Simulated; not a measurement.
# I2SH2, BLYP: a self-consistent calculation at fixed positions

Program: an electronic-structure code (development build), plane waves with its own PAW datasets. The cell is a known structure type with other elements put in, at an estimated volume. It was generated, and needn't be a real material.

## Input

Lengths are in Å, energies in eV and positions fractional. Keys for the starting density, mixing and convergence are left out.

```yaml
crystal:
  lattice:
    - [-3.812951, 0.0, 2.466611]
    - [3.812951, 0.0, 2.466611]
    - [0.0, 6.758972, 2.466611]
  atoms:
    - { symbol: I, position: [0.10695, 0.10695, 0.27046] }
    - { symbol: I, position: [0.37741, 0.37741, 0.72954] }
    - { symbol: S, position: [0.99674, 0.99674, 0.0] }
    - { symbol: H, position: [0.76458, 0.98842, 0.0] }
    - { symbol: H, position: [0.98842, 0.76458, 0.0] }
kpoints:
  mp_grid: { grid: [5, 5, 3], shift: [0.5, 0.5, 0.5] }
magnetization:
  spin_polarized: false
scf:
  occupations: { method: gaussian, width: 0.0549 }
  lower_state_search: "off"
hamiltonian:
  pseudopotentials: { kind: paw }
  xc: blyp
basis:
  ecutwfc: 420
```

## Result

- Free energy: -15989.3115 eV per cell, -3197.8623 eV per atom (its zero depends on the PAW datasets)
- Energy extrapolated to zero smearing: -15989.3091 eV per cell
- Valence electrons: 42
- k-points at the start of the run: 24
- Spin: not polarised

Electrons near each atom are the smooth valence density's integral over a sphere (radii in Å: I 1.40, S 1.32, H 0.66). The spheres may overlap, only waves up to 11 Å⁻¹ are summed, and the values aren't ionic charges.

| Atom | Electrons |
|---|---|
| I 1 | 15.29 |
| I 2 | 15.30 |
| S 3 | 6.86 |
| H 4 | 1.16 |
| H 5 | 1.16 |

Long-wave Fourier components of the smooth valence density, as its integral over the cell times exp(-iG·r), in electrons:

| h k l | d, Å | Re | Im |
|---|---|---|---|
| 0 0 1 | 6.759 | 2.76 | 0.00 |
| 0 1 0 | 3.960 | 5.18 | -15.4 |
| 0 1 1 | 3.960 | 5.19 | -15.4 |
| 1 0 0 | 3.960 | 5.18 | -15.4 |
| 1 0 1 | 3.960 | 5.19 | -15.4 |
| 1 -1 0 | 3.813 | 28.0 | 0.00 |
| 0 0 2 | 3.380 | -17.1 | 0.00 |
| 1 -1 1 | 3.321 | 0.55 | 0.00 |
| 1 -1 -1 | 3.321 | 0.55 | 0.00 |
| 0 1 2 | 3.049 | 2.41 | 17.7 |
| 0 1 -1 | 3.049 | 2.41 | 17.7 |
| 1 0 2 | 3.049 | 2.41 | 17.7 |
| 1 0 -1 | 3.049 | 2.41 | 17.7 |
| 1 -1 2 | 2.529 | -14.4 | 0.00 |

This state isn't known to be the ground state.
